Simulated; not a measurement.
# As2Mn2Rb2, HSE06: a self-consistent calculation at fixed positions

Program: an electronic-structure code (development build), plane waves with its own PAW datasets. The cell is strained, with displaced atoms. It was generated, and needn't be a real material.

## Input

Lengths are in Å, energies in eV and positions fractional. Keys for the starting density, mixing and convergence are left out.

```yaml
crystal:
  lattice:
    - [4.367059, -0.007236, -0.032868]
    - [-0.007236, 4.387061, 0.006999]
    - [-0.060239, 0.012827, 8.222094]
  atoms:
    - { symbol: As, position: [0.005736, 0.521506, 0.185677] }
    - { symbol: As, position: [0.492966, 0.99556, 0.814871] }
    - { symbol: Mn, position: [0.997878, 0.990972, 0.006325], spin: 4.5 }
    - { symbol: Mn, position: [0.479197, 0.507074, 0.002963], spin: 4.5 }
    - { symbol: Rb, position: [0.998604, 0.50139, 0.643692] }
    - { symbol: Rb, position: [0.493687, 0.007702, 0.354257] }
kpoints:
  mp_grid: { grid: [4, 4, 3], shift: [0, 0, 0] }
magnetization:
  spin_polarized: true
scf:
  occupations: { method: fermi_dirac }
hamiltonian:
  pseudopotentials: { kind: paw }
  xc: hse06
basis:
  ecutwfc: 420
```

## Result

- Free energy: -24053.9126 eV per cell, -4008.9854 eV per atom (its zero depends on the PAW datasets)
- Energy extrapolated to zero smearing: -24053.9126 eV per cell
- Valence electrons: 78
- k-points at the start of the run: 26
- Spin: collinear
- Total spin moment of the cell: about 0.0 μB

Electrons near each atom are the smooth valence density's integral over a sphere (radii in Å: As 1.40, Mn 1.40, Rb 1.40). The spheres may overlap, only waves up to 11 Å⁻¹ are summed, and the values aren't ionic charges. The spin moments are the program's own, from other spheres that don't overlap.

| Atom | Electrons | Spin moment, μB |
|---|---|---|
| As 1 | 14.23 | 0.00 |
| As 2 | 14.17 | 0.00 |
| Mn 3 | 13.99 | 4.27 |
| Mn 4 | 13.99 | -4.30 |
| Rb 5 | 7.49 | 0.00 |
| Rb 6 | 7.50 | 0.00 |

Long-wave Fourier components of the smooth valence density, as its integral over the cell times exp(-iG·r), in electrons:

| h k l | d, Å | Re | Im |
|---|---|---|---|
| 0 0 1 | 8.221 | 29.8 | -0.90 |
| 0 1 0 | 4.387 | 0.09 | 3.03 |
| 1 0 0 | 4.367 | 0.12 | -2.63 |
| 0 0 2 | 4.111 | 4.35 | -1.37 |
| 1 0 -1 | 3.880 | 0.14 | 11.6 |
| 0 1 1 | 3.876 | 1.07 | 14.8 |
| 0 1 -1 | 3.865 | -0.82 | -10.6 |
| 1 0 1 | 3.833 | -0.14 | -14.9 |
| 1 -1 0 | 3.100 | -8.53 | -0.28 |
| 1 1 0 | 3.090 | -8.26 | 2.70 |
| 1 0 -2 | 3.015 | -0.10 | 22.6 |
| 0 1 2 | 3.004 | 0.94 | 22.2 |
| 0 1 -2 | 2.995 | -1.22 | -22.2 |
| 1 0 2 | 2.971 | 0.31 | -23.5 |

This state isn't known to be the ground state.
